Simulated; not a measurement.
# SmCu5, PBE +U: a self-consistent calculation at fixed positions

Program: an electronic-structure code (development build), plane waves with its own PAW datasets. The cell matches entry 1524505 of the Crystallography Open Database, at 0.993 times its volume per atom.

## Input

Lengths are in Å, energies in eV and positions fractional. Keys for the starting density, mixing and convergence are left out.

```yaml
crystal:
  lattice:
    - [5.06215907, 0.0, 0.0]
    - [-2.53107953, 4.38395546, 0.0]
    - [0.0, 0.0, 4.08943438]
  atoms:
    - { symbol: Sm, position: [0.0, 0.0, 0.0], spin: 5.0 }
    - { symbol: Cu, position: [0.3333, 0.6667, 0.0], spin: 1.0 }
    - { symbol: Cu, position: [0.6666, 0.3333, 0.0], spin: 1.0 }
    - { symbol: Cu, position: [0.5, 0.0, 0.5], spin: 1.0 }
    - { symbol: Cu, position: [0.5, 0.5, 0.5], spin: 1.0 }
    - { symbol: Cu, position: [0.0, 0.5, 0.5], spin: 1.0 }
kpoints:
  mp_grid: { grid: [4, 4, 5], shift: [0.0, 0.0, 0.0] }
magnetization:
  spin_polarized: true
scf:
  occupations: { method: cold, width: 0.2823 }
hamiltonian:
  pseudopotentials: { kind: paw }
  xc: pbe
  hubbard:
    projectors: atomic
    sites:
      - { species: Cu, l: d, u_eff: 3.57 }
      - { species: Sm, l: f, u_eff: 2.58 }
basis:
  ecutwfc: 420
```

## Result

- Free energy: -41369.3347 eV per cell, -6894.8891 eV per atom (its zero depends on the PAW datasets)
- Energy extrapolated to zero smearing: -41369.3281 eV per cell
- Valence electrons: 111
- k-points at the start of the run: 21
- Spin: collinear
- Total spin moment of the cell: about 6.3 μB

Electrons near each atom are the smooth valence density's integral over a sphere (radii in Å: Sm 1.40, Cu 1.40). The spheres may overlap, only waves up to 11 Å⁻¹ are summed, and the values aren't ionic charges. The spin moments are the program's own, from other spheres that don't overlap.

| Atom | Electrons | Spin moment, μB |
|---|---|---|
| Sm 1 | 13.87 | 5.68 |
| Cu 2 | 18.75 | 0.03 |
| Cu 3 | 18.75 | 0.03 |
| Cu 4 | 18.79 | 0.04 |
| Cu 5 | 18.79 | 0.04 |
| Cu 6 | 18.79 | 0.04 |

Long-wave Fourier components of the smooth valence density, as its integral over the cell times exp(-iG·r), in electrons:

| h k l | d, Å | Re | Im |
|---|---|---|---|
| 1 -1 0 | 4.384 | -21.7 | -0.01 |
| 1 0 0 | 4.384 | -21.7 | -0.01 |
| 0 1 0 | 4.384 | -21.7 | 0.00 |
| 0 0 1 | 4.089 | -5.11 | 0.00 |
| 1 0 1 | 2.990 | 8.76 | 0.00 |
| 1 0 -1 | 2.990 | 8.76 | 0.00 |
| 1 -1 1 | 2.990 | 8.76 | 0.00 |
| 1 -1 -1 | 2.990 | 8.76 | 0.00 |
| 0 1 1 | 2.990 | 8.77 | 0.00 |
| 0 1 -1 | 2.990 | 8.77 | 0.00 |
| 2 -1 0 | 2.531 | 20.7 | 0.02 |
| 1 -2 0 | 2.531 | 20.7 | 0.01 |
| 1 1 0 | 2.531 | 20.7 | 0.01 |
| 2 -2 0 | 2.192 | 30.4 | -0.01 |

This state isn't known to be the ground state. An open f shell has many self-consistent states, and a run often ends in a higher one.
